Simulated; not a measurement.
# As4O6KN3, r2SCAN: a self-consistent calculation at fixed positions

Program: an electronic-structure code (development build), plane waves with its own PAW datasets. The cell is disordered. It was generated, and needn't be a real material.

## Input

Lengths are in Å, energies in eV and positions fractional. Keys for the starting density, mixing and convergence are left out.

```yaml
crystal:
  lattice:
    - [6.103024, -0.899146, -0.271305]
    - [-0.859837, 5.962311, 0.335682]
    - [-0.631396, 0.73319, 7.117887]
  atoms:
    - { symbol: As, position: [0.833001, 0.172547, 0.454155] }
    - { symbol: As, position: [0.799658, 0.608878, 0.248227] }
    - { symbol: As, position: [0.439699, 0.087527, 0.181424] }
    - { symbol: As, position: [0.671872, 0.471409, 0.664434] }
    - { symbol: O, position: [0.112065, 0.621535, 0.070878] }
    - { symbol: O, position: [0.083813, 0.976829, 0.342307] }
    - { symbol: O, position: [0.260141, 0.290559, 0.893651] }
    - { symbol: O, position: [0.577376, 0.776871, 0.404937] }
    - { symbol: O, position: [0.222526, 0.696837, 0.351037] }
    - { symbol: O, position: [0.201432, 0.397336, 0.599755] }
    - { symbol: K, position: [0.394828, 0.881687, 0.745622] }
    - { symbol: "N", position: [0.210048, 0.351547, 0.304744] }
    - { symbol: "N", position: [0.892455, 0.872497, 0.727665] }
    - { symbol: "N", position: [0.871795, 0.967852, 0.001151] }
kpoints:
  mp_grid: { grid: [3, 3, 3], shift: [0.0, 0.0, 0.0] }
magnetization:
  spin_polarized: false
scf:
  occupations: { method: tetrahedron }
  lower_state_search: "off"
hamiltonian:
  pseudopotentials: { kind: paw }
  xc: r2scan
basis:
  ecutwfc: 500
```

## Result

- Free energy: -25527.6820 eV per cell, -1823.4059 eV per atom (its zero depends on the PAW datasets)
- Valence electrons: 120
- k-points at the start of the run: 14
- Spin: not polarised

Electrons near each atom are the smooth valence density's integral over a sphere (radii in Å: As 1.40, O 0.95, K 1.40, N 1.02). The spheres may overlap, only waves up to 11 Å⁻¹ are summed, and the values aren't ionic charges.

| Atom | Electrons |
|---|---|
| As 1 | 13.47 |
| As 2 | 13.38 |
| As 3 | 13.32 |
| As 4 | 13.35 |
| O 5 | 5.22 |
| O 6 | 5.31 |
| O 7 | 5.22 |
| O 8 | 5.36 |
| O 9 | 5.21 |
| O 10 | 5.23 |
| K 11 | 7.81 |
| N 12 | 4.09 |
| N 13 | 4.20 |
| N 14 | 4.11 |

Long-wave Fourier components of the smooth valence density, as its integral over the cell times exp(-iG·r), in electrons:

| h k l | d, Å | Re | Im |
|---|---|---|---|
| 0 0 1 | 7.043 | -18.1 | -18.1 |
| 1 0 0 | 5.883 | 0.58 | 7.50 |
| 0 1 0 | 5.727 | -0.68 | -0.29 |
| 1 -1 0 | 4.801 | 0.22 | -8.58 |
| 0 1 1 | 4.767 | 9.85 | -2.49 |
| 1 0 -1 | 4.762 | -1.33 | -8.09 |
| 1 -1 -1 | 4.387 | 7.92 | -21.3 |
| 1 0 1 | 4.303 | -3.28 | -19.6 |
| 0 1 -1 | 4.178 | 1.13 | 11.0 |
| 1 -1 1 | 3.648 | -5.86 | -3.89 |
| 1 1 0 | 3.643 | -7.48 | -4.87 |
| 0 0 2 | 3.522 | -18.0 | -1.40 |
| 1 1 1 | 3.264 | -14.3 | 26.1 |
| 1 1 -1 | 3.207 | -21.6 | 0.04 |

This state isn't known to be the ground state.
